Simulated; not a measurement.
# YCl6LiCs2, a composed functional: a self-consistent calculation at fixed positions

Program: an electronic-structure code (development build), plane waves with its own PAW datasets. The cell is strained, with displaced atoms. It was generated, and needn't be a real material.

## Input

Lengths are in Å, energies in eV and positions fractional. Keys for the starting density, mixing and convergence are left out.

```yaml
crystal:
  lattice:
    - [-0.056395, 5.430216, 5.394655]
    - [5.484789, 0.024719, 5.313541]
    - [5.459884, 5.324197, 0.049624]
  atoms:
    - { symbol: "Y", position: [0.004882, 0.009811, 0.967374] }
    - { symbol: Cl, position: [0.714288, 0.276292, 0.272865] }
    - { symbol: Cl, position: [0.246091, 0.765851, 0.2379] }
    - { symbol: Cl, position: [0.255204, 0.755219, 0.728574] }
    - { symbol: Cl, position: [0.747455, 0.262333, 0.742659] }
    - { symbol: Cl, position: [0.242699, 0.221891, 0.765755] }
    - { symbol: Cl, position: [0.749508, 0.751409, 0.240633] }
    - { symbol: Li, position: [0.547042, 0.461434, 0.506745] }
    - { symbol: Cs, position: [0.244765, 0.251211, 0.262569] }
    - { symbol: Cs, position: [0.757398, 0.756829, 0.720385] }
kpoints:
  mp_grid: { grid: [3, 3, 3], shift: [0.0, 0.0, 0.0] }
magnetization:
  spin_polarized: false
scf:
  occupations: { method: fermi_dirac, width: 0.128 }
  lower_state_search: "off"
hamiltonian:
  pseudopotentials: { kind: paw }
  xc: { exchange: { pbe: 0.45, rpbe: 0.55 }, correlation: pbe }
basis:
  ecutwfc: 420
```

## Result

- Free energy: -21919.8395 eV per cell, -2191.9839 eV per atom (its zero depends on the PAW datasets)
- Energy extrapolated to zero smearing: -21919.8395 eV per cell
- Valence electrons: 74
- k-points at the start of the run: 14
- Spin: not polarised

Electrons near each atom are the smooth valence density's integral over a sphere (radii in Å: Y 1.40, Cl 1.28, Li 1.40, Cs 1.40). The spheres may overlap, only waves up to 11 Å⁻¹ are summed, and the values aren't ionic charges.

| Atom | Electrons |
|---|---|
| Y 1 | 8.80 |
| Cl 2 | 6.23 |
| Cl 3 | 6.22 |
| Cl 4 | 6.23 |
| Cl 5 | 6.28 |
| Cl 6 | 6.30 |
| Cl 7 | 6.23 |
| Li 8 | 2.62 |
| Cs 9 | 6.69 |
| Cs 10 | 6.69 |

Long-wave Fourier components of the smooth valence density, as its integral over the cell times exp(-iG·r), in electrons:

| h k l | d, Å | Re | Im |
|---|---|---|---|
| 1 0 0 | 6.326 | 5.68 | 0.31 |
| 1 1 1 | 6.240 | 6.81 | 1.21 |
| 0 1 0 | 6.198 | 6.99 | -0.86 |
| 0 0 1 | 6.161 | 3.74 | 1.59 |
| 0 1 1 | 5.500 | 9.98 | 2.97 |
| 1 0 1 | 5.363 | 9.55 | 0.22 |
| 1 1 0 | 5.328 | 9.88 | -2.57 |
| 1 -1 0 | 3.869 | 8.12 | -4.14 |
| 1 0 -1 | 3.837 | 8.02 | -4.39 |
| 2 1 1 | 3.827 | 7.82 | -0.53 |
| 1 2 1 | 3.816 | 8.24 | -0.87 |
| 1 1 2 | 3.812 | 7.56 | 2.72 |
| 0 1 -1 | 3.735 | 7.59 | -2.22 |
| 1 -1 -1 | 3.326 | 5.71 | 0.47 |

This state isn't known to be the ground state.
